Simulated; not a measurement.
# NiF6PtGdPd2Al3, PBEsol: a self-consistent calculation at fixed positions

Program: an electronic-structure code (development build), plane waves with its own PAW datasets. The cell is a stack of two films. It was generated, and needn't be a real material.

## Input

Lengths are in Å, energies in eV and positions fractional. Keys for the starting density, mixing and convergence are left out.

```yaml
crystal:
  lattice:
    - [5.177794, -0.051232, 0.003144]
    - [-2.542008, -4.794366, -0.028927]
    - [0.005698, 0.05418, 9.378451]
  atoms:
    - { symbol: Ni, position: [0.06974, 0.981171, 0.185] }
    - { symbol: F, position: [0.945348, 0.130638, 0.025233] }
    - { symbol: F, position: [0.506013, 0.200665, 0.135636] }
    - { symbol: F, position: [0.09, 0.291443, 0.293108] }
    - { symbol: F, position: [0.186938, 0.838081, 0.347527] }
    - { symbol: F, position: [0.621366, 0.753346, 0.238922] }
    - { symbol: F, position: [0.040852, 0.659361, 0.075154] }
    - { symbol: Pt, position: [0.378748, 0.602241, 0.393556] }
    - { symbol: Gd, position: [0.309479, 0.267064, 0.831494] }
    - { symbol: Pd, position: [0.98887, 0.612335, 0.831703] }
    - { symbol: Pd, position: [0.665547, 0.950371, 0.838937] }
    - { symbol: Al, position: [0.311806, 0.768695, 0.595504] }
    - { symbol: Al, position: [0.824887, 0.773058, 0.600329] }
    - { symbol: Al, position: [0.815005, 0.269255, 0.593062] }
kpoints:
  mp_grid: { grid: [4, 4, 2], shift: [0.5, 0.5, 0.0] }
magnetization:
  spin_polarized: false
scf:
  occupations: { method: cold, width: 0.1758 }
  lower_state_search: "off"
hamiltonian:
  pseudopotentials: { kind: paw }
  xc: pbesol
basis:
  ecutwfc: 420
```

## Result

- Free energy: -47593.7765 eV per cell, -3399.5555 eV per atom (its zero depends on the PAW datasets)
- Energy extrapolated to zero smearing: -47593.6711 eV per cell
- Valence electrons: 141
- k-points at the start of the run: 16
- Spin: not polarised

Electrons near each atom are the smooth valence density's integral over a sphere (radii in Å: Ni 1.38, F 0.96, Pt 1.40, Gd 1.40, Pd 1.40, Al 1.40). The spheres may overlap, only waves up to 11 Å⁻¹ are summed, and the values aren't ionic charges.

| Atom | Electrons |
|---|---|
| Ni 1 | 17.78 |
| F 2 | 6.65 |
| F 3 | 6.57 |
| F 4 | 6.74 |
| F 5 | 6.70 |
| F 6 | 6.74 |
| F 7 | 6.60 |
| Pt 8 | 17.52 |
| Gd 9 | 15.75 |
| Pd 10 | 17.20 |
| Pd 11 | 17.20 |
| Al 12 | 2.61 |
| Al 13 | 2.11 |
| Al 14 | 1.90 |

Long-wave Fourier components of the smooth valence density, as its integral over the cell times exp(-iG·r), in electrons:

| h k l | d, Å | Re | Im |
|---|---|---|---|
| 0 0 1 | 9.378 | 25.2 | -6.55 |
| 0 1 0 | 4.819 | 10.3 | 12.7 |
| 0 0 2 | 4.689 | -32.4 | 30.8 |
| 1 0 0 | 4.598 | 15.5 | -18.2 |
| 1 -1 0 | 4.524 | 11.6 | 7.53 |
| 0 1 -1 | 4.306 | 9.35 | -3.18 |
| 0 1 1 | 4.266 | 24.1 | -19.1 |
| 1 0 -1 | 4.136 | 34.0 | 15.8 |
| 1 0 1 | 4.122 | 0.86 | 4.71 |
| 1 -1 1 | 4.085 | 3.78 | -27.3 |
| 1 -1 -1 | 4.064 | 1.38 | 0.36 |
| 0 1 -2 | 3.380 | -0.37 | 14.1 |
| 0 1 2 | 3.342 | -19.1 | -18.3 |
| 1 0 -2 | 3.290 | -13.2 | 15.3 |

This state isn't known to be the ground state.
